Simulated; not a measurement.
# Li4Se2, HSE06: a self-consistent calculation at fixed positions

Program: an electronic-structure code (development build), plane waves with its own PAW datasets. The cell is strained, with displaced atoms. It was generated, and needn't be a real material.

## Input

Lengths are in Å, energies in eV and positions fractional. Keys for the starting density, mixing and convergence are left out.

```yaml
crystal:
  lattice:
    - [-5.833063, 2.969758, 2.888248]
    - [2.91881, 0.014487, 2.878318]
    - [2.886914, 2.864139, 0.046384]
  atoms:
    - { symbol: Li, position: [0.131509, 0.332353, 0.437087] }
    - { symbol: Li, position: [0.639291, 0.956548, 0.870403] }
    - { symbol: Li, position: [0.374455, 0.089858, 0.156137] }
    - { symbol: Li, position: [0.85053, 0.572376, 0.698999] }
    - { symbol: Se, position: [0.013726, 0.031837, 0.97578] }
    - { symbol: Se, position: [0.495234, 0.427792, 0.559768] }
kpoints:
  mp_grid: { grid: [2, 3, 3], shift: [0, 0, 0] }
magnetization:
  spin_polarized: false
scf:
  occupations: { method: fermi_dirac }
hamiltonian:
  pseudopotentials: { kind: paw }
  xc: hse06
basis:
  ecutwfc: 420
```

## Result

The hybrid ran on the mesh above. Its free energy and density were then corrected to a 3×5×5 mesh, by adding the change that a PBE run showed between the two meshes.

- Free energy: -11767.1981 eV per cell, -1961.1997 eV per atom (its zero depends on the PAW datasets)
- Valence electrons: 44
- k-points at the start of the run: 10
- Spin: not polarised

Electrons near each atom are the smooth valence density's integral over a sphere (radii in Å: Li 1.40, Se 1.40). The spheres may overlap, only waves up to 11 Å⁻¹ are summed, and the values aren't ionic charges.

| Atom | Electrons |
|---|---|
| Li 1 | 3.17 |
| Li 2 | 3.21 |
| Li 3 | 3.03 |
| Li 4 | 2.97 |
| Se 5 | 15.24 |
| Se 6 | 15.28 |

Long-wave Fourier components of the smooth valence density, as its integral over the cell times exp(-iG·r), in electrons:

| h k l | d, Å | Re | Im |
|---|---|---|---|
| 1 0 0 | 6.749 | -0.23 | -1.40 |
| 1 -1 -1 | 3.501 | -0.90 | -0.04 |
| 0 1 0 | 3.453 | 1.79 | -9.09 |
| 0 0 1 | 3.440 | 0.70 | 7.18 |
| 2 0 0 | 3.374 | 22.3 | -1.39 |
| 0 1 1 | 3.354 | 24.5 | 0.15 |
| 1 -1 0 | 3.330 | 21.3 | -3.71 |
| 1 0 -1 | 3.282 | 23.0 | 2.09 |
| 2 -1 -1 | 2.909 | 14.3 | -2.93 |
| 1 0 1 | 2.886 | 13.7 | -1.14 |
| 1 1 0 | 2.868 | 13.0 | 1.32 |
| 1 1 1 | 2.671 | -0.37 | -1.75 |
| 2 -1 0 | 2.669 | 1.90 | 3.58 |
| 2 0 -1 | 2.625 | 0.00 | -5.82 |

This state isn't known to be the ground state.
